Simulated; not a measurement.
# Se4Sb2Rb2, r2SCANh: a self-consistent calculation at fixed positions

Program: an electronic-structure code (development build), plane waves with its own PAW datasets. The cell is a known structure type with other elements put in, at an estimated volume. It was generated, and needn't be a real material. It carries a charge of +2 e.

## Input

Lengths are in Å, energies in eV and positions fractional. Keys for the starting density, mixing and convergence are left out.

```yaml
crystal:
  lattice:
    - [4.374096, 0.0, 0.0]
    - [0.0, 4.708955, 0.0]
    - [0.0, 0.0, 12.557213]
  atoms:
    - { symbol: Se, position: [0.0, 0.5, 0.272] }
    - { symbol: Se, position: [0.5, 0.5, 0.772] }
    - { symbol: Se, position: [0.0, 0.5, 0.728] }
    - { symbol: Se, position: [0.5, 0.5, 0.228] }
    - { symbol: Sb, position: [0.0, 0.0, 0.0] }
    - { symbol: Sb, position: [0.5, 0.0, 0.5] }
    - { symbol: Rb, position: [0.5, 0.5, 0.0] }
    - { symbol: Rb, position: [0.0, 0.5, 0.5] }
kpoints:
  mp_grid: { grid: [3, 3, 1], shift: [0, 0, 0] }
magnetization:
  spin_polarized: false
scf:
  occupations: { method: fermi_dirac }
hamiltonian:
  pseudopotentials: { kind: paw }
  xc: r2scanh
total_charge: 2
basis:
  ecutwfc: 500
```

## Result

The hybrid ran on the mesh above. Its free energy and density were then corrected to a 4×4×2 mesh, by adding the change that an r2SCAN run showed between the two meshes.

- Free energy: -41470.0705 eV per cell, -5183.7588 eV per atom (its zero depends on the PAW datasets)
- Valence electrons: 110
- k-points at the start of the run: 4
- Spin: not polarised

Electrons near each atom are the smooth valence density's integral over a sphere (radii in Å: Se 1.40, Sb 1.40, Rb 1.40). The spheres may overlap, only waves up to 11 Å⁻¹ are summed, and the values aren't ionic charges.

| Atom | Electrons |
|---|---|
| Se 1 | 15.07 |
| Se 2 | 15.07 |
| Se 3 | 15.07 |
| Se 4 | 15.07 |
| Sb 5 | 12.76 |
| Sb 6 | 12.76 |
| Rb 7 | 7.54 |
| Rb 8 | 7.54 |

Long-wave Fourier components of the smooth valence density, as the integral over the cell of the density times exp(-iG·r), in electrons:

| h k l | d, Å | Re | Im |
|---|---|---|---|
| 0 0 2 | 6.279 | -15.2 | 0.00 |
| 0 1 0 | 4.709 | -42.7 | 0.00 |
| 1 0 1 | 4.131 | 3.14 | 0.00 |
| 1 0 -1 | 4.131 | 3.14 | 0.00 |
| 0 1 2 | 3.767 | 57.0 | 0.00 |
| 0 1 -2 | 3.767 | 57.0 | 0.00 |
| 0 0 4 | 3.139 | 65.1 | 0.00 |
| 1 1 1 | 3.105 | 32.7 | 0.00 |
| 1 1 -1 | 3.105 | 32.7 | 0.00 |
| 1 -1 1 | 3.105 | 32.7 | 0.00 |
| 1 -1 -1 | 3.105 | 32.7 | 0.00 |
| 1 0 3 | 3.024 | 27.0 | 0.00 |
| 1 0 -3 | 3.024 | 27.0 | 0.00 |
| 0 1 4 | 2.612 | -24.1 | 0.00 |

This state isn't known to be the ground state.
